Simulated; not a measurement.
# Mn2Y2, a composed functional: a self-consistent calculation at fixed positions

Program: an electronic-structure code (development build), plane waves with its own PAW datasets. The cell is a known structure type with other elements put in, then strained and with its atoms displaced. It was generated, and needn't be a real material.

## Input

Lengths are in Å, energies in eV and positions fractional. Keys for the starting density, mixing and convergence are left out.

```yaml
crystal:
  lattice:
    - [4.104457, 0.09872, -0.012095]
    - [-1.966734, 3.727447, -0.055195]
    - [-0.017214, -0.100648, 5.83897]
  atoms:
    - { symbol: Mn, position: [0.983683, 0.983306, 0.991297], spin: 4.5 }
    - { symbol: Mn, position: [0.992729, 0.995301, 0.496946], spin: 4.5 }
    - { symbol: "Y", position: [0.339997, 0.66976, 0.252892] }
    - { symbol: "Y", position: [0.667368, 0.330654, 0.747227] }
kpoints:
  mp_grid: { grid: [5, 5, 3], shift: [0, 0, 0] }
magnetization:
  spin_polarized: true
scf:
  occupations: { method: fermi_dirac, width: 0.0314 }
hamiltonian:
  pseudopotentials: { kind: paw }
  xc: { exchange: pbe, correlation: pbe, exx: { coeff: 0.166 } }
basis:
  ecutwfc: 420
```

## Result

- Free energy: -15494.2730 eV per cell, -3873.5682 eV per atom (its zero depends on the PAW datasets)
- Energy extrapolated to zero smearing: -15494.2726 eV per cell
- Valence electrons: 52
- k-points at the start of the run: 38
- Spin: collinear
- Total spin moment of the cell: about 5.6 μB

Electrons near each atom are the smooth valence density's integral over a sphere (radii in Å: Mn 1.40, Y 1.40). The spheres may overlap, only waves up to 11 Å⁻¹ are summed, and the values aren't ionic charges. The spin moments are the program's own, from other spheres that don't overlap.

| Atom | Electrons | Spin moment, μB |
|---|---|---|
| Mn 1 | 14.28 | 3.66 |
| Mn 2 | 14.32 | 3.60 |
| Y 3 | 8.99 | -0.31 |
| Y 4 | 9.01 | -0.31 |

Long-wave Fourier components of the smooth valence density, as its integral over the cell times exp(-iG·r), in electrons:

| h k l | d, Å | Re | Im |
|---|---|---|---|
| 0 0 1 | 5.837 | -0.34 | 0.48 |
| 0 1 0 | 3.772 | 16.9 | 1.58 |
| 1 0 0 | 3.676 | 16.4 | 1.87 |
| 1 -1 0 | 3.535 | 16.4 | 0.29 |
| 0 1 -1 | 3.217 | -9.76 | 0.44 |
| 1 0 -1 | 3.139 | 9.44 | 0.02 |
| 0 1 1 | 3.121 | 9.48 | 1.16 |
| 1 0 1 | 3.082 | -9.16 | 1.17 |
| 1 -1 1 | 3.039 | 9.18 | -0.03 |
| 1 -1 -1 | 3.008 | -8.91 | -0.37 |
| 0 0 2 | 2.918 | 10.0 | 1.48 |
| 0 1 -2 | 2.346 | 21.1 | -0.10 |
| 1 0 -2 | 2.309 | 20.5 | -0.05 |
| 0 1 2 | 2.272 | 19.8 | 2.36 |

This state isn't known to be the ground state.
